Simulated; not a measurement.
# N6La3V2, a composed functional: a self-consistent calculation at fixed positions

Program: an electronic-structure code (development build), plane waves with its own PAW datasets. The cell is strained, with displaced atoms. It was generated, and needn't be a real material.

## Input

Lengths are in Å, energies in eV and positions fractional. Keys for the starting density, mixing and convergence are left out.

```yaml
crystal:
  lattice:
    - [-0.051954, 3.865402, 0.083407]
    - [4.018839, -0.051954, -0.05384]
    - [2.122801, 1.690837, -10.349456]
  atoms:
    - { symbol: "N", position: [0.926748, 0.405776, 0.184806] }
    - { symbol: "N", position: [0.363641, 0.87864, 0.183949] }
    - { symbol: "N", position: [0.121893, 0.569383, 0.818227] }
    - { symbol: "N", position: [0.582235, 0.09506, 0.812076] }
    - { symbol: La, position: [0.007609, 0.006661, 0.000341] }
    - { symbol: V, position: [0.387032, 0.419849, 0.210158] }
    - { symbol: V, position: [0.608371, 0.622668, 0.778898] }
    - { symbol: "N", position: [0.289162, 0.3097, 0.392918] }
    - { symbol: "N", position: [0.688745, 0.63113, 0.614861] }
    - { symbol: La, position: [0.826254, 0.820636, 0.348258] }
    - { symbol: La, position: [0.215312, 0.200043, 0.624589] }
kpoints:
  mp_grid: { grid: [5, 5, 2], shift: [0.0, 0.5, 0.0] }
magnetization:
  spin_polarized: false
scf:
  occupations: { method: cold, width: 0.0126 }
  lower_state_search: "off"
hamiltonian:
  pseudopotentials: { kind: paw }
  xc: { exchange: { pbe: 0.22, rpbe: 0.78 }, correlation: lyp }
basis:
  ecutwfc: 420
```

## Result

- Free energy: -26915.9900 eV per cell, -2446.9082 eV per atom (its zero depends on the PAW datasets)
- Energy extrapolated to zero smearing: -26915.9898 eV per cell
- Valence electrons: 89
- k-points at the start of the run: 26
- Spin: not polarised

Electrons near each atom are the smooth valence density's integral over a sphere (radii in Å: N 1.02, La 1.40, V 1.40). The spheres may overlap, only waves up to 11 Å⁻¹ are summed, and the values aren't ionic charges.

| Atom | Electrons |
|---|---|
| N 1 | 4.96 |
| N 2 | 4.97 |
| N 3 | 4.88 |
| N 4 | 4.85 |
| La 5 | 8.21 |
| V 6 | 13.45 |
| V 7 | 13.46 |
| N 8 | 4.86 |
| N 9 | 4.96 |
| La 10 | 8.29 |
| La 11 | 8.31 |

Long-wave Fourier components of the smooth valence density, as its integral over the cell times exp(-iG·r), in electrons:

| h k l | d, Å | Re | Im |
|---|---|---|---|
| 0 0 1 | 10.354 | 2.77 | -0.72 |
| 0 0 2 | 5.177 | -25.5 | -1.88 |
| 0 1 1 | 3.963 | -3.51 | 1.44 |
| 0 1 0 | 3.924 | -10.3 | 0.67 |
| 1 0 0 | 3.825 | -7.28 | -3.31 |
| 1 0 1 | 3.768 | -7.01 | -3.83 |
| 0 1 2 | 3.512 | 10.7 | -1.02 |
| 0 0 3 | 3.451 | -8.31 | 0.67 |
| 0 1 -1 | 3.433 | 8.76 | 1.42 |
| 1 0 -1 | 3.432 | 11.4 | 2.77 |
| 1 0 2 | 3.312 | 9.34 | 0.41 |
| 0 1 3 | 2.922 | 18.8 | -0.73 |
| 1 0 -2 | 2.885 | 19.0 | -1.91 |
| 0 1 -2 | 2.847 | 18.7 | -6.02 |

This state isn't known to be the ground state.
